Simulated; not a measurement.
# Cu4S3K, PBE with spin-orbit coupling: a self-consistent calculation at fixed positions

Program: an electronic-structure code (development build), plane waves with its own PAW datasets. The cell is a known structure type with other elements put in, at an estimated volume. It was generated, and needn't be a real material.

## Input

Lengths are in Å, energies in eV and positions fractional. Keys for the starting density, mixing and convergence are left out.

```yaml
crystal:
  lattice:
    - [3.852427, 0.0, 0.0]
    - [0.0, 3.852427, 0.0]
    - [0.0, 0.0, 9.317604]
  atoms:
    - { symbol: Cu, position: [0.0, 0.5, 0.16146], spin: 1, spin_axis: [0.0, 0.0, 1.0] }
    - { symbol: Cu, position: [0.5, 0.0, 0.16146], spin: 1, spin_axis: [0.0, 0.0, 1.0] }
    - { symbol: Cu, position: [0.0, 0.5, 0.83854], spin: 1, spin_axis: [0.0, 0.0, 1.0] }
    - { symbol: Cu, position: [0.5, 0.0, 0.83854], spin: 1, spin_axis: [0.0, 0.0, 1.0] }
    - { symbol: S, position: [0.5, 0.5, 0.0] }
    - { symbol: S, position: [0.0, 0.0, 0.30109] }
    - { symbol: S, position: [0.0, 0.0, 0.69891] }
    - { symbol: K, position: [0.5, 0.5, 0.5] }
kpoints:
  mp_grid: { grid: [5, 5, 2], shift: [0.5, 0.5, 0.0] }
magnetization:
  noncollinear: true
  spin_orbit: true
scf:
  occupations: { method: fermi_dirac }
hamiltonian:
  pseudopotentials: { kind: paw_fr }
  xc: pbe
basis:
  ecutwfc: 420
```

## Result

- Free energy: -30749.4745 eV per cell, -3843.6843 eV per atom (its zero depends on the PAW datasets)
- Energy extrapolated to zero smearing: -30749.4093 eV per cell
- Valence electrons: 103
- k-points at the start of the run: 12
- Spin: spinor wavefunctions, with every site's spin moment under 0.01 μB

Electrons near each atom are the smooth valence density's integral over a sphere (radii in Å: Cu 1.40, S 1.32, K 1.40). The spheres may overlap, only waves up to 11 Å⁻¹ are summed, and the values aren't ionic charges.

| Atom | Electrons |
|---|---|
| Cu 1 | 18.68 |
| Cu 2 | 18.68 |
| Cu 3 | 18.68 |
| Cu 4 | 18.68 |
| S 5 | 5.53 |
| S 6 | 5.45 |
| S 7 | 5.45 |
| K 8 | 7.86 |

Long-wave Fourier components of the smooth valence density, as its integral over the cell times exp(-iG·r), in electrons:

| h k l | d, Å | Re | Im |
|---|---|---|---|
| 0 0 1 | 9.318 | 32.5 | 0.00 |
| 0 0 2 | 4.659 | -25.7 | 0.00 |
| 0 1 0 | 3.852 | -2.31 | 0.00 |
| 1 0 0 | 3.852 | -2.31 | 0.00 |
| 0 1 1 | 3.560 | 0.30 | 0.00 |
| 0 1 -1 | 3.560 | 0.30 | 0.00 |
| 1 0 1 | 3.560 | 0.30 | 0.00 |
| 1 0 -1 | 3.560 | 0.30 | 0.00 |
| 0 0 3 | 3.106 | -56.6 | 0.00 |
| 0 1 2 | 2.969 | -11.6 | 0.00 |
| 0 1 -2 | 2.969 | -11.6 | 0.00 |
| 1 0 2 | 2.969 | -11.6 | 0.00 |
| 1 0 -2 | 2.969 | -11.6 | 0.00 |
| 1 1 0 | 2.724 | -44.4 | 0.00 |

This state isn't known to be the ground state.
